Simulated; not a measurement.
# Eu2Lu2Cu2Te6S, r2SCAN: a self-consistent calculation at fixed positions

Program: an electronic-structure code (development build), plane waves with its own PAW datasets. The cell is a crystal's, with a point defect. It was generated, and needn't be a real material.

## Input

Lengths are in Å, energies in eV and positions fractional. Keys for the starting density, mixing and convergence are left out.

```yaml
crystal:
  lattice:
    - [4.382993, -0.003012, -0.001627]
    - [2.196507, -7.399044, -0.079006]
    - [0.004214, -0.121685, -11.353147]
  atoms:
    - { symbol: Eu, position: [0.741174, 0.499742, 0.750226] }
    - { symbol: Eu, position: [0.246749, 0.507115, 0.245968] }
    - { symbol: Lu, position: [0.993065, 0.004324, 0.00282] }
    - { symbol: Lu, position: [0.995999, 0.999453, 0.502913] }
    - { symbol: Cu, position: [0.474006, 0.050427, 0.748488] }
    - { symbol: Cu, position: [0.52807, 0.944049, 0.247358] }
    - { symbol: Te, position: [0.066983, 0.847524, 0.751248] }
    - { symbol: Te, position: [0.915366, 0.157236, 0.250204] }
    - { symbol: Te, position: [0.35951, 0.287979, 0.941612] }
    - { symbol: Te, position: [0.637342, 0.713079, 0.436871] }
    - { symbol: Te, position: [0.642245, 0.72214, 0.057365] }
    - { symbol: Te, position: [0.363165, 0.277986, 0.556667] }
    - { symbol: S, position: [0.087291, 0.623961, 0.927406] }
kpoints:
  mp_grid: { grid: [4, 3, 2], shift: [0.5, 0.0, 0.0] }
magnetization:
  spin_polarized: false
scf:
  occupations: { method: fermi_dirac }
  lower_state_search: standard
hamiltonian:
  pseudopotentials: { kind: paw }
  xc: r2scan
basis:
  ecutwfc: 500
```

## Result

- Free energy: -103181.5749 eV per cell, -7937.0442 eV per atom (its zero depends on the PAW datasets)
- Energy extrapolated to zero smearing: -103181.3865 eV per cell
- Valence electrons: 224
- k-points at the start of the run: 12
- Spin: not polarised

Electrons near each atom are the smooth valence density's integral over a sphere (radii in Å: Eu 1.40, Lu 1.40, Cu 1.40, Te 1.40, S 1.32). The spheres may overlap, only waves up to 11 Å⁻¹ are summed, and the values aren't ionic charges.

| Atom | Electrons |
|---|---|
| Eu 1 | 14.65 |
| Eu 2 | 14.63 |
| Lu 3 | 22.76 |
| Lu 4 | 22.71 |
| Cu 5 | 18.37 |
| Cu 6 | 18.37 |
| Te 7 | 14.30 |
| Te 8 | 14.25 |
| Te 9 | 14.22 |
| Te 10 | 14.17 |
| Te 11 | 14.28 |
| Te 12 | 14.18 |
| S 13 | 5.57 |

Long-wave Fourier components of the smooth valence density, as its integral over the cell times exp(-iG·r), in electrons:

| h k l | d, Å | Re | Im |
|---|---|---|---|
| 0 0 1 | 11.351 | 5.88 | 2.03 |
| 0 1 0 | 7.396 | 51.0 | 4.14 |
| 0 1 1 | 6.258 | 4.01 | 2.30 |
| 0 1 -1 | 6.137 | -10.9 | 4.21 |
| 0 0 2 | 5.676 | -3.12 | 1.80 |
| 0 1 2 | 4.550 | 8.72 | -5.31 |
| 0 1 -2 | 4.457 | 14.2 | 4.94 |
| 1 1 0 | 4.204 | -0.99 | 5.40 |
| 1 0 0 | 4.201 | 1.09 | 0.83 |
| 1 1 1 | 3.951 | -8.82 | 3.71 |
| 1 0 -1 | 3.947 | -3.06 | -2.69 |
| 1 1 -1 | 3.934 | 6.29 | 4.22 |
| 1 0 1 | 3.933 | 9.46 | -0.17 |
| 0 0 3 | 3.784 | -0.08 | 3.05 |

This state isn't known to be the ground state.
